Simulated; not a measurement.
# OsScSr2O6, PBE: a self-consistent calculation at fixed positions

Program: an electronic-structure code (development build), plane waves with its own PAW datasets. The cell is a known structure type with other elements put in, at an estimated volume. It was generated, and needn't be a real material.

## Input

Lengths are in Å, energies in eV and positions fractional. Keys for the starting density, mixing and convergence are left out.

```yaml
crystal:
  lattice:
    - [0.0, 4.0718713, 4.0718713]
    - [4.0718713, 0.0, 4.0718713]
    - [4.0718713, 4.0718713, 0.0]
  atoms:
    - { symbol: Os, position: [0.0, 0.0, 0.0], spin: 2.0 }
    - { symbol: Sc, position: [0.5, 0.5, 0.5] }
    - { symbol: Sr, position: [0.25, 0.25, 0.25] }
    - { symbol: Sr, position: [0.75, 0.75, 0.75] }
    - { symbol: O, position: [0.76032257, 0.23967743, 0.23967743] }
    - { symbol: O, position: [0.23967743, 0.76032257, 0.76032257] }
    - { symbol: O, position: [0.23967743, 0.76032257, 0.23967743] }
    - { symbol: O, position: [0.76032257, 0.23967743, 0.76032257] }
    - { symbol: O, position: [0.23967743, 0.23967743, 0.76032257] }
    - { symbol: O, position: [0.76032257, 0.76032257, 0.23967743] }
kpoints:
  mp_grid: { grid: [4, 4, 4], shift: [0.0, 0.0, 0.0] }
magnetization:
  spin_polarized: true
scf:
  occupations: { method: gaussian, width: 0.0149 }
hamiltonian:
  pseudopotentials: { kind: paw }
  xc: pbe
basis:
  ecutwfc: 420
```

## Result

- Free energy: -24023.3591 eV per cell, -2402.3359 eV per atom (its zero depends on the PAW datasets)
- Energy extrapolated to zero smearing: -24023.3591 eV per cell
- Valence electrons: 83
- k-points at the start of the run: 8
- Spin: collinear
- Total spin moment of the cell: about 2.6 μB

Electrons near each atom are the smooth valence density's integral over a sphere (radii in Å: Os 1.40, Sc 1.40, Sr 1.40, O 0.95). The spheres may overlap, only waves up to 11 Å⁻¹ are summed, and the values aren't ionic charges. The spin moments are the program's own, from other spheres that don't overlap.

| Atom | Electrons | Spin moment, μB |
|---|---|---|
| Os 1 | 15.61 | 1.14 |
| Sc 2 | 10.00 | 0.01 |
| Sr 3 | 7.98 | 0.01 |
| Sr 4 | 7.98 | 0.01 |
| O 5 | 5.72 | 0.10 |
| O 6 | 5.72 | 0.10 |
| O 7 | 5.72 | 0.10 |
| O 8 | 5.72 | 0.10 |
| O 9 | 5.72 | 0.10 |
| O 10 | 5.72 | 0.10 |

Long-wave Fourier components of the smooth valence density, as the integral over the cell of the density times exp(-iG·r), in electrons:

| h k l | d, Å | Re | Im |
|---|---|---|---|
| 0 0 1 | 4.702 | 5.91 | 0.00 |
| 0 1 0 | 4.702 | 5.91 | 0.00 |
| 1 0 0 | 4.702 | 5.91 | 0.00 |
| 1 1 1 | 4.702 | 5.91 | 0.00 |
| 0 1 1 | 4.072 | 17.1 | 0.00 |
| 1 0 1 | 4.072 | 17.1 | 0.00 |
| 1 1 0 | 4.072 | 17.1 | 0.00 |
| 0 1 -1 | 2.879 | 14.7 | 0.00 |
| 1 0 -1 | 2.879 | 14.7 | 0.00 |
| 1 1 2 | 2.879 | 14.7 | 0.00 |
| 1 -1 0 | 2.879 | 14.7 | 0.00 |
| 1 2 1 | 2.879 | 14.7 | 0.00 |
| 2 1 1 | 2.879 | 14.7 | 0.00 |
| 1 1 -1 | 2.455 | 1.35 | 0.00 |

This state isn't known to be the ground state.
